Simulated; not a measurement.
# Nd4As8, a composed functional: a self-consistent calculation at fixed positions

Program: an electronic-structure code (development build), plane waves with its own PAW datasets. The cell is a known structure type with other elements put in, then strained and with its atoms displaced. It was generated, and needn't be a real material.

## Input

Lengths are in Å, energies in eV and positions fractional. Keys for the starting density, mixing and convergence are left out.

```yaml
crystal:
  lattice:
    - [9.486898, -0.018311, -0.034912]
    - [-0.013795, 7.258968, -0.012224]
    - [-0.014267, -0.006631, 3.954596]
  atoms:
    - { symbol: Nd, position: [0.834492, 0.231739, 0.254553] }
    - { symbol: Nd, position: [0.14686, 0.799929, 0.747433] }
    - { symbol: Nd, position: [0.347246, 0.294754, 0.783447] }
    - { symbol: Nd, position: [0.650236, 0.707552, 0.242328] }
    - { symbol: As, position: [0.157403, 0.084576, 0.256135] }
    - { symbol: As, position: [0.852338, 0.938166, 0.661185] }
    - { symbol: As, position: [0.656555, 0.410944, 0.737125] }
    - { symbol: As, position: [0.334575, 0.564758, 0.25793] }
    - { symbol: As, position: [0.534391, 0.125309, 0.228353] }
    - { symbol: As, position: [0.458657, 0.88304, 0.734219] }
    - { symbol: As, position: [0.031641, 0.395272, 0.713711] }
    - { symbol: As, position: [0.967366, 0.626129, 0.260283] }
kpoints:
  mp_grid: { grid: [2, 3, 5], shift: [0.0, 0.5, 0.0] }
magnetization:
  spin_polarized: false
scf:
  occupations: { method: fermi_dirac }
  lower_state_search: "off"
hamiltonian:
  pseudopotentials: { kind: paw }
  xc: { exchange: { slater: 0.79, pbe: 0.21 }, correlation: pbe }
basis:
  ecutwfc: 420
```

## Result

- Free energy: -66617.5977 eV per cell, -5551.4665 eV per atom (its zero depends on the PAW datasets)
- Energy extrapolated to zero smearing: -66616.5988 eV per cell
- Valence electrons: 176
- k-points at the start of the run: 16
- Spin: not polarised

Electrons near each atom are the smooth valence density's integral over a sphere (radii in Å: Nd 1.40, As 1.40). The spheres may overlap, only waves up to 11 Å⁻¹ are summed, and the values aren't ionic charges.

| Atom | Electrons |
|---|---|
| Nd 1 | 11.65 |
| Nd 2 | 11.60 |
| Nd 3 | 11.64 |
| Nd 4 | 11.53 |
| As 5 | 13.97 |
| As 6 | 13.98 |
| As 7 | 14.05 |
| As 8 | 14.00 |
| As 9 | 13.97 |
| As 10 | 13.93 |
| As 11 | 13.97 |
| As 12 | 14.02 |

Long-wave Fourier components of the smooth valence density, as its integral over the cell times exp(-iG·r), in electrons:

| h k l | d, Å | Re | Im |
|---|---|---|---|
| 1 0 0 | 9.487 | 0.85 | -0.74 |
| 0 1 0 | 7.259 | -1.74 | -3.27 |
| 1 -1 0 | 5.776 | -7.78 | -3.47 |
| 1 1 0 | 5.754 | -3.65 | 2.67 |
| 2 0 0 | 4.743 | 11.6 | 0.07 |
| 2 -1 0 | 3.978 | 2.78 | -3.65 |
| 2 1 0 | 3.964 | -0.17 | 4.06 |
| 0 0 1 | 3.954 | -9.34 | -2.18 |
| 1 0 -1 | 3.660 | -8.10 | -4.78 |
| 1 0 1 | 3.641 | -8.12 | -5.11 |
| 0 2 0 | 3.629 | 1.89 | 2.71 |
| 0 1 -1 | 3.478 | -2.49 | -4.63 |
| 0 1 1 | 3.468 | -2.41 | -2.54 |
| 1 -2 0 | 3.394 | 10.9 | -2.55 |

This state isn't known to be the ground state.
